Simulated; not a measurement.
# ZrB, r2SCAN: a self-consistent calculation at fixed positions

Program: an electronic-structure code (development build), plane waves with its own PAW datasets. The cell is a known structure type with other elements put in, at an estimated volume. It was generated, and needn't be a real material.

## Input

Lengths are in Å, energies in eV and positions fractional. Keys for the starting density, mixing and convergence are left out.

```yaml
crystal:
  lattice:
    - [0.0, 2.339293, 2.339293]
    - [2.339293, 0.0, 2.339293]
    - [2.339293, 2.339293, 0.0]
  atoms:
    - { symbol: Zr, position: [0.0, 0.0, 0.0] }
    - { symbol: B, position: [0.5, 0.5, 0.5] }
kpoints:
  mp_grid: { grid: [7, 7, 7], shift: [0.0, 0.0, 0.0] }
magnetization:
  spin_polarized: false
scf:
  occupations: { method: fermi_dirac }
  lower_state_search: "off"
hamiltonian:
  pseudopotentials: { kind: paw }
  xc: r2scan
basis:
  ecutwfc: 500
```

## Result

- Free energy: -4352.1225 eV per cell, -2176.0612 eV per atom (its zero depends on the PAW datasets)
- Energy extrapolated to zero smearing: -4352.1011 eV per cell
- Valence electrons: 15
- k-points at the start of the run: 20
- Spin: not polarised

Electrons near each atom are the smooth valence density's integral over a sphere (radii in Å: Zr 1.40, B 1.15). The spheres may overlap, only waves up to 11 Å⁻¹ are summed, and the values aren't ionic charges.

| Atom | Electrons |
|---|---|
| Zr 1 | 10.45 |
| B 2 | 3.04 |

Long-wave Fourier components of the smooth valence density, as its integral over the cell times exp(-iG·r), in electrons:

| h k l | d, Å | Re | Im |
|---|---|---|---|
| 0 0 1 | 2.701 | 4.00 | 0.00 |
| 0 1 0 | 2.701 | 4.00 | 0.00 |
| 1 0 0 | 2.701 | 4.00 | 0.00 |
| 1 1 1 | 2.701 | 4.00 | 0.00 |
| 0 1 1 | 2.339 | 5.04 | 0.00 |
| 1 0 1 | 2.339 | 5.04 | 0.00 |
| 1 1 0 | 2.339 | 5.04 | 0.00 |
| 0 1 -1 | 1.654 | 2.14 | 0.00 |
| 1 0 -1 | 1.654 | 2.14 | 0.00 |
| 1 1 2 | 1.654 | 2.14 | 0.00 |
| 1 -1 0 | 1.654 | 2.14 | 0.00 |
| 1 2 1 | 1.654 | 2.14 | 0.00 |
| 2 1 1 | 1.654 | 2.14 | 0.00 |
| 1 1 -1 | 1.411 | 1.13 | 0.00 |

This state isn't known to be the ground state.
